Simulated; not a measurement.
# CCl4, HSE06: a self-consistent calculation at fixed positions

Program: an electronic-structure code (development build), plane waves with its own PAW datasets. The system is an isolated atom, molecule or cluster in a periodic box.

## Input

Lengths are in Å, energies in eV and positions fractional. Keys for the starting density, mixing and convergence are left out.

```yaml
crystal:
  lattice:
    - [13.933699, 0.0, 0.0]
    - [0.0, 13.8732, 0.0]
    - [0.0, 0.0, 13.825861]
  atoms:
    - { symbol: C, position: [0.488883099, 0.510496419, 0.493505191] }
    - { symbol: Cl, position: [0.59859789, 0.559913676, 0.527834841] }
    - { symbol: Cl, position: [0.433606134, 0.596847409, 0.404532958] }
    - { symbol: Cl, position: [0.40140211, 0.511670726, 0.595467042] }
    - { symbol: Cl, position: [0.501965849, 0.403152591, 0.441833139] }
kpoints:
  mp_grid: { grid: [1, 1, 1], shift: [0, 0, 0] }
magnetization:
  spin_polarized: false
scf:
  occupations: { method: fixed }
hamiltonian:
  pseudopotentials: { kind: paw }
  xc: hse06
basis:
  ecutwfc: 420
```

## Result

- Free energy: -4571.8310 eV per cell, -914.3662 eV per atom (its zero depends on the PAW datasets)
- Valence electrons: 32
- k-points at the start of the run: 1
- Spin: not polarised

Electrons near each atom are the smooth valence density's integral over a sphere (radii in Å: C 1.06, Cl 1.28). The spheres may overlap, only waves up to 11 Å⁻¹ are summed, and the values aren't ionic charges.

| Atom | Electrons |
|---|---|
| C 1 | 4.15 |
| Cl 2 | 6.38 |
| Cl 3 | 6.25 |
| Cl 4 | 6.25 |
| Cl 5 | 6.48 |

Long-wave Fourier components of the smooth valence density, as its integral over the cell times exp(-iG·r), in electrons:

| h k l | d, Å | Re | Im |
|---|---|---|---|
| 1 0 0 | 13.934 | -27.8 | -2.97 |
| 0 1 0 | 13.873 | -28.0 | 3.29 |
| 0 0 1 | 13.826 | -28.0 | -1.39 |
| 1 1 0 | 9.831 | 24.7 | 0.32 |
| 1 -1 0 | 9.831 | 23.8 | 5.00 |
| 1 0 1 | 9.814 | 24.4 | 3.73 |
| 1 0 -1 | 9.814 | 24.4 | -0.07 |
| 0 1 1 | 9.793 | 24.7 | -2.27 |
| 0 1 -1 | 9.793 | 24.4 | -3.02 |
| 1 1 1 | 8.012 | -21.8 | -1.65 |
| 1 1 -1 | 8.012 | -21.1 | 2.04 |
| 1 -1 1 | 8.012 | -21.3 | -3.49 |
| 1 -1 -1 | 8.012 | -20.9 | -3.41 |
| 2 0 0 | 6.967 | 17.7 | 4.90 |

This state isn't known to be the ground state.
